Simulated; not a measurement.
# Pt2Si2, HSE06: a self-consistent calculation at fixed positions

Program: an electronic-structure code (development build), plane waves with its own PAW datasets. The cell is a known structure type with other elements put in, then strained and with its atoms displaced. It was generated, and needn't be a real material.

## Input

Lengths are in Å, energies in eV and positions fractional. Keys for the starting density, mixing and convergence are left out.

```yaml
crystal:
  lattice:
    - [1.793357, 3.153074, -0.008872]
    - [-1.811687, 3.163657, -0.013315]
    - [0.005899, -0.017006, 4.742091]
  atoms:
    - { symbol: Pt, position: [0.986376, 0.985613, 0.998557] }
    - { symbol: Pt, position: [0.004903, 0.991853, 0.503125] }
    - { symbol: Si, position: [0.330753, 0.337491, 0.244779] }
    - { symbol: Si, position: [0.663329, 0.671044, 0.749412] }
kpoints:
  mp_grid: { grid: [4, 4, 2], shift: [0, 0, 0] }
magnetization:
  spin_polarized: false
scf:
  occupations: { method: fermi_dirac }
hamiltonian:
  pseudopotentials: { kind: paw }
  xc: hse06
basis:
  ecutwfc: 420
```

## Result

The hybrid ran on the mesh above. Its free energy and density were then corrected to a 6×6×4 mesh, by adding the change that a PBE run showed between the two meshes.

- Free energy: -26323.7413 eV per cell, -6580.9353 eV per atom (its zero depends on the PAW datasets)
- Valence electrons: 44
- k-points at the start of the run: 20
- Spin: not polarised

Electrons near each atom are the smooth valence density's integral over a sphere (radii in Å: Pt 1.40, Si 1.40). The spheres may overlap, only waves up to 11 Å⁻¹ are summed, and the values aren't ionic charges.

| Atom | Electrons |
|---|---|
| Pt 1 | 18.02 |
| Pt 2 | 17.98 |
| Si 3 | 4.12 |
| Si 4 | 4.17 |

Long-wave Fourier components of the smooth valence density, as the integral over the cell of the density times exp(-iG·r), in electrons:

| h k l | d, Å | Re | Im |
|---|---|---|---|
| 0 0 1 | 4.742 | 0.07 | 0.42 |
| 1 1 0 | 3.158 | 21.3 | 2.25 |
| 0 1 0 | 3.139 | 21.4 | 1.66 |
| 1 0 0 | 3.123 | 21.3 | 0.60 |
| 1 1 -1 | 2.637 | -1.27 | 1.27 |
| 0 1 -1 | 2.624 | 1.08 | 0.05 |
| 1 1 1 | 2.620 | 0.92 | 1.76 |
| 0 1 1 | 2.611 | -1.13 | 0.66 |
| 1 0 -1 | 2.610 | 1.04 | 0.84 |
| 1 0 1 | 2.607 | -1.11 | 1.34 |
| 0 0 2 | 2.371 | 15.9 | -0.22 |
| 1 1 -2 | 1.903 | 11.4 | 1.28 |
| 0 1 -2 | 1.897 | 11.4 | 0.94 |
| 1 1 2 | 1.890 | 11.3 | 0.98 |

This state isn't known to be the ground state.
